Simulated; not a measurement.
# Zn2Au, PBEsol with spin-orbit coupling: a self-consistent calculation at fixed positions

Program: an electronic-structure code (development build), plane waves with its own PAW datasets. The cell is a known structure type with other elements put in, at an estimated volume. It was generated, and needn't be a real material.

## Input

Lengths are in Å, energies in eV and positions fractional. Keys for the starting density, mixing and convergence are left out.

```yaml
crystal:
  lattice:
    - [0.0, 3.401595, 0.0]
    - [3.401595, 0.0, 0.0]
    - [1.700797, 1.700797, -4.363915]
  atoms:
    - { symbol: Zn, position: [0.333, 0.333, 0.334] }
    - { symbol: Zn, position: [0.667, 0.667, 0.666] }
    - { symbol: Au, position: [0.0, 0.0, 0.0] }
kpoints:
  mp_grid: { grid: [6, 6, 4], shift: [0.0, 0.0, 0.0] }
magnetization:
  noncollinear: true
  spin_orbit: true
scf:
  occupations: { method: gaussian, width: 0.2744 }
hamiltonian:
  pseudopotentials: { kind: paw_fr }
  xc: pbesol
basis:
  ecutwfc: 420
```

## Result

- Free energy: -19606.1523 eV per cell, -6535.3841 eV per atom (its zero depends on the PAW datasets)
- Energy extrapolated to zero smearing: -19606.1376 eV per cell
- Valence electrons: 43
- k-points at the start of the run: 47
- Spin: spinor wavefunctions, with every site's spin moment under 0.01 μB

Electrons near each atom are the smooth valence density's integral over a sphere (radii in Å: Zn 1.40, Au 1.40). The spheres may overlap, only waves up to 11 Å⁻¹ are summed, and the values aren't ionic charges.

| Atom | Electrons |
|---|---|
| Zn 1 | 11.13 |
| Zn 2 | 11.13 |
| Au 3 | 17.75 |

Long-wave Fourier components of the smooth valence density, as its integral over the cell times exp(-iG·r), in electrons:

| h k l | d, Å | Re | Im |
|---|---|---|---|
| 0 0 1 | 4.364 | 4.94 | 0.00 |
| 0 1 1 | 3.169 | 3.62 | 0.00 |
| 1 0 1 | 3.169 | 3.62 | 0.00 |
| 0 1 0 | 3.169 | 3.62 | 0.00 |
| 1 0 0 | 3.169 | 3.62 | 0.00 |
| 1 1 1 | 2.405 | 23.8 | 0.00 |
| 1 -1 0 | 2.405 | 23.8 | 0.00 |
| 0 1 2 | 2.211 | 21.9 | 0.00 |
| 1 0 2 | 2.211 | 21.9 | 0.00 |
| 0 1 -1 | 2.211 | 21.9 | 0.00 |
| 1 0 -1 | 2.211 | 21.9 | 0.00 |
| 0 0 2 | 2.182 | 1.31 | 0.00 |
| 1 1 2 | 2.107 | 0.91 | 0.00 |
| 1 -1 1 | 2.107 | 0.91 | 0.00 |

This state isn't known to be the ground state.
